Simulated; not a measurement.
# F6PdZn, r2SCAN with spin-orbit coupling: a self-consistent calculation at fixed positions

Program: an electronic-structure code (development build), plane waves with its own PAW datasets. The cell is strained, with displaced atoms. It was generated, and needn't be a real material.

## Input

Lengths are in Å, energies in eV and positions fractional. Keys for the starting density, mixing and convergence are left out.

```yaml
crystal:
  lattice:
    - [2.513664, 4.034329, 0.070872]
    - [-2.576403, 4.070551, 0.036525]
    - [0.052577, -2.644464, 4.479319]
  atoms:
    - { symbol: F, position: [0.235815, 0.618925, 0.779331] }
    - { symbol: F, position: [0.897171, 0.242818, 0.774244] }
    - { symbol: F, position: [0.626261, 0.905497, 0.779431] }
    - { symbol: F, position: [0.751574, 0.38807, 0.233958] }
    - { symbol: F, position: [0.06311, 0.757391, 0.212045] }
    - { symbol: F, position: [0.369811, 0.098186, 0.224938] }
    - { symbol: Pd, position: [0.005409, 0.995209, 0.009485], spin: 1, spin_axis: [0.01011, -0.50836, 0.86109] }
    - { symbol: Zn, position: [0.487367, 0.494073, 0.515254] }
kpoints:
  mp_grid: { grid: [5, 4, 4], shift: [0.5, 0.5, 0.5] }
magnetization:
  noncollinear: true
  spin_orbit: true
scf:
  occupations: { method: fermi_dirac }
hamiltonian:
  pseudopotentials: { kind: paw_fr }
  xc: r2scan
basis:
  ecutwfc: 500
```

## Result

- Free energy: -15156.7637 eV per cell, -1894.5955 eV per atom (its zero depends on the PAW datasets)
- Energy extrapolated to zero smearing: -15156.7637 eV per cell
- Valence electrons: 72
- k-points at the start of the run: 80
- Spin: spinor wavefunctions, with every site's spin moment under 0.01 μB

Electrons near each atom are the smooth valence density's integral over a sphere (radii in Å: F 0.96, Pd 1.40, Zn 1.40). The spheres may overlap, only waves up to 11 Å⁻¹ are summed, and the values aren't ionic charges.

| Atom | Electrons |
|---|---|
| F 1 | 6.79 |
| F 2 | 6.80 |
| F 3 | 6.80 |
| F 4 | 6.73 |
| F 5 | 6.84 |
| F 6 | 6.83 |
| Pd 7 | 19.21 |
| Zn 8 | 11.39 |

Long-wave Fourier components of the smooth valence density, as its integral over the cell times exp(-iG·r), in electrons:

| h k l | d, Å | Re | Im |
|---|---|---|---|
| 0 0 1 | 4.514 | 10.8 | 0.11 |
| 0 1 0 | 4.135 | 5.62 | 0.11 |
| 1 0 0 | 4.112 | 6.84 | 0.09 |
| 1 1 -1 | 3.854 | 6.11 | -1.30 |
| 0 1 -1 | 3.650 | 25.0 | 2.99 |
| 1 0 -1 | 3.577 | 24.6 | 1.75 |
| 1 1 0 | 3.517 | 23.5 | 1.87 |
| 1 0 1 | 2.689 | 16.6 | -1.66 |
| 0 1 1 | 2.672 | 16.1 | 0.26 |
| 1 1 -2 | 2.565 | 15.0 | 3.07 |
| 1 -1 0 | 2.545 | 4.55 | -1.33 |
| 1 2 -1 | 2.401 | 1.57 | 1.95 |
| 2 1 -1 | 2.371 | 2.34 | 1.17 |
| 0 1 -2 | 2.295 | 0.71 | 0.43 |

This state isn't known to be the ground state.
